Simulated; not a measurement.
# Mo2Al2B2, PBE: a self-consistent calculation at fixed positions

Program: an electronic-structure code (development build), plane waves with its own PAW datasets. The cell is strained, with displaced atoms. It was generated, and needn't be a real material.

## Input

Lengths are in Å, energies in eV and positions fractional. Keys for the starting density, mixing and convergence are left out.

```yaml
crystal:
  lattice:
    - [3.314442, 0.015789, -0.005919]
    - [1.62285, -7.195963, -0.003223]
    - [0.005716, -0.000117, -3.218168]
  atoms:
    - { symbol: Mo, position: [0.130793, 0.819732, 0.7669] }
    - { symbol: Mo, position: [0.955715, 0.176806, 0.284524] }
    - { symbol: Al, position: [0.307858, 0.395535, 0.767516] }
    - { symbol: Al, position: [0.634426, 0.60784, 0.21394] }
    - { symbol: B, position: [0.460924, 0.081426, 0.78636] }
    - { symbol: B, position: [0.560474, 0.936626, 0.23036] }
kpoints:
  mp_grid: { grid: [6, 3, 6], shift: [0.5, 0.0, 0.5] }
magnetization:
  spin_polarized: false
scf:
  occupations: { method: fermi_dirac }
  lower_state_search: "off"
hamiltonian:
  pseudopotentials: { kind: paw }
  xc: pbe
basis:
  ecutwfc: 420
```

## Result

- Free energy: -11300.6131 eV per cell, -1883.4355 eV per atom (its zero depends on the PAW datasets)
- Energy extrapolated to zero smearing: -11300.5850 eV per cell
- Valence electrons: 40
- k-points at the start of the run: 54
- Spin: not polarised

Electrons near each atom are the smooth valence density's integral over a sphere (radii in Å: Mo 1.40, Al 1.40, B 1.15). The spheres may overlap, only waves up to 11 Å⁻¹ are summed, and the values aren't ionic charges.

| Atom | Electrons |
|---|---|
| Mo 1 | 12.76 |
| Mo 2 | 12.79 |
| Al 3 | 2.34 |
| Al 4 | 2.38 |
| B 5 | 3.07 |
| B 6 | 3.03 |

Long-wave Fourier components of the smooth valence density, as the integral over the cell of the density times exp(-iG·r), in electrons:

| h k l | d, Å | Re | Im |
|---|---|---|---|
| 0 1 0 | 7.204 | 11.9 | -0.10 |
| 0 2 0 | 3.602 | -8.85 | -0.50 |
| 1 0 0 | 3.237 | 10.0 | -3.82 |
| 1 1 0 | 3.223 | 10.4 | -3.32 |
| 0 0 1 | 3.218 | -0.09 | 0.14 |
| 0 1 1 | 2.938 | -11.8 | 1.97 |
| 0 1 -1 | 2.938 | 11.6 | 2.37 |
| 1 -1 0 | 2.740 | -2.45 | 0.58 |
| 1 2 0 | 2.716 | -3.13 | 0.88 |
| 0 3 0 | 2.401 | -10.8 | -0.45 |
| 0 2 1 | 2.400 | -7.14 | 0.92 |
| 0 2 -1 | 2.400 | 8.24 | 1.79 |
| 1 0 1 | 2.286 | 4.83 | -2.22 |
| 1 1 1 | 2.281 | -6.24 | 2.66 |

This state isn't known to be the ground state.
